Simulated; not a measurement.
# VF4, r2SCAN: a self-consistent calculation at fixed positions

Program: an electronic-structure code (development build), plane waves with its own PAW datasets. The system is an isolated atom, molecule or cluster in a periodic box.

## Input

Lengths are in Å, energies in eV and positions fractional. Keys for the starting density, mixing and convergence are left out.

```yaml
crystal:
  lattice:
    - [13.880648, 0.0, 0.0]
    - [0.0, 13.880648, 0.0]
    - [0.0, 0.0, 13.880648]
  atoms:
    - { symbol: V, position: [0.5, 0.5, 0.5], spin: 2 }
    - { symbol: F, position: [0.585085888, 0.585085888, 0.585085888] }
    - { symbol: F, position: [0.585085888, 0.414914112, 0.414914112] }
    - { symbol: F, position: [0.414914112, 0.585085888, 0.414914112] }
    - { symbol: F, position: [0.414914112, 0.414914112, 0.585085888] }
kpoints:
  mp_grid: { grid: [1, 1, 1], shift: [0.0, 0.0, 0.0] }
magnetization:
  spin_polarized: true
scf:
  occupations: { method: gaussian, width: 0.0181 }
hamiltonian:
  pseudopotentials: { kind: paw }
  xc: r2scan
total_charge: -1
basis:
  ecutwfc: 500
```

## Result

- Free energy: -6161.1372 eV per cell, -1232.2274 eV per atom (its zero depends on the PAW datasets)
- Energy extrapolated to zero smearing: -6161.1372 eV per cell
- Valence electrons: 42
- k-points at the start of the run: 1
- Spin: collinear
- Total spin moment of the cell: about 2.0 μB

Electrons near each atom are the smooth valence density's integral over a sphere (radii in Å: V 1.40, F 0.96). The spheres may overlap, only waves up to 11 Å⁻¹ are summed, and the values aren't ionic charges. The spin moments are the program's own, from other spheres that don't overlap.

| Atom | Electrons | Spin moment, μB |
|---|---|---|
| V 1 | 11.79 | 1.64 |
| F 2 | 6.66 | 0.00 |
| F 3 | 6.66 | 0.00 |
| F 4 | 6.66 | 0.00 |
| F 5 | 6.66 | 0.00 |

Long-wave Fourier components of the smooth valence density, as its integral over the cell times exp(-iG·r), in electrons:

| h k l | d, Å | Re | Im |
|---|---|---|---|
| 0 0 1 | 13.881 | -37.1 | 0.00 |
| 0 1 0 | 13.881 | -37.1 | 0.00 |
| 1 0 0 | 13.881 | -37.1 | 0.00 |
| 0 1 1 | 9.815 | 33.0 | 0.00 |
| 0 1 -1 | 9.815 | 33.0 | 0.00 |
| 1 0 1 | 9.815 | 33.0 | 0.00 |
| 1 0 -1 | 9.815 | 33.0 | 0.00 |
| 1 1 0 | 9.815 | 33.0 | 0.00 |
| 1 -1 0 | 9.815 | 33.0 | 0.00 |
| 1 1 1 | 8.014 | -29.5 | -3.80 |
| 1 1 -1 | 8.014 | -29.5 | 3.80 |
| 1 -1 1 | 8.014 | -29.5 | 3.80 |
| 1 -1 -1 | 8.014 | -29.5 | -3.80 |
| 0 0 2 | 6.940 | 24.6 | 0.00 |

This state isn't known to be the ground state.
